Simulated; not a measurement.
# GeRbZn3, r2SCAN: a self-consistent calculation at fixed positions

Program: an electronic-structure code (development build), plane waves with its own PAW datasets. The cell is a known structure type with other elements put in, at an estimated volume. It was generated, and needn't be a real material.

## Input

Lengths are in Å, energies in eV and positions fractional. Keys for the starting density, mixing and convergence are left out.

```yaml
crystal:
  lattice:
    - [4.87617, 0.0, 0.0]
    - [0.0, 4.87617, 0.0]
    - [0.0, 0.0, 4.87617]
  atoms:
    - { symbol: Ge, position: [0.0, 0.0, 0.0] }
    - { symbol: Rb, position: [0.5, 0.5, 0.5] }
    - { symbol: Zn, position: [0.5, 0.0, 0.0] }
    - { symbol: Zn, position: [0.0, 0.5, 0.0] }
    - { symbol: Zn, position: [0.0, 0.0, 0.5] }
kpoints:
  mp_grid: { grid: [4, 4, 4], shift: [0.5, 0.5, 0.5] }
magnetization:
  spin_polarized: false
scf:
  occupations: { method: fermi_dirac }
  lower_state_search: "off"
hamiltonian:
  pseudopotentials: { kind: paw }
  xc: r2scan
basis:
  ecutwfc: 500
```

## Result

- Free energy: -17555.7361 eV per cell, -3511.1472 eV per atom (its zero depends on the PAW datasets)
- Energy extrapolated to zero smearing: -17555.6593 eV per cell
- Valence electrons: 59
- k-points at the start of the run: 4
- Spin: not polarised

Electrons near each atom are the smooth valence density's integral over a sphere (radii in Å: Ge 1.40, Rb 1.40, Zn 1.40). The spheres may overlap, only waves up to 11 Å⁻¹ are summed, and the values aren't ionic charges.

| Atom | Electrons |
|---|---|
| Ge 1 | 13.24 |
| Rb 2 | 7.53 |
| Zn 3 | 11.22 |
| Zn 4 | 11.22 |
| Zn 5 | 11.22 |

Long-wave Fourier components of the smooth valence density, as its integral over the cell times exp(-iG·r), in electrons:

| h k l | d, Å | Re | Im |
|---|---|---|---|
| 0 0 1 | 4.876 | 15.9 | 0.00 |
| 0 1 0 | 4.876 | 15.9 | 0.00 |
| 1 0 0 | 4.876 | 15.9 | 0.00 |
| 0 1 1 | 3.448 | 6.25 | 0.00 |
| 0 1 -1 | 3.448 | 6.25 | 0.00 |
| 1 0 1 | 3.448 | 6.25 | 0.00 |
| 1 0 -1 | 3.448 | 6.25 | 0.00 |
| 1 1 0 | 3.448 | 6.25 | 0.00 |
| 1 -1 0 | 3.448 | 6.25 | 0.00 |
| 1 1 1 | 2.815 | -18.9 | 0.00 |
| 1 1 -1 | 2.815 | -18.9 | 0.00 |
| 1 -1 1 | 2.815 | -18.9 | 0.00 |
| 1 -1 -1 | 2.815 | -18.9 | 0.00 |
| 0 0 2 | 2.438 | 33.7 | 0.00 |

This state isn't known to be the ground state.
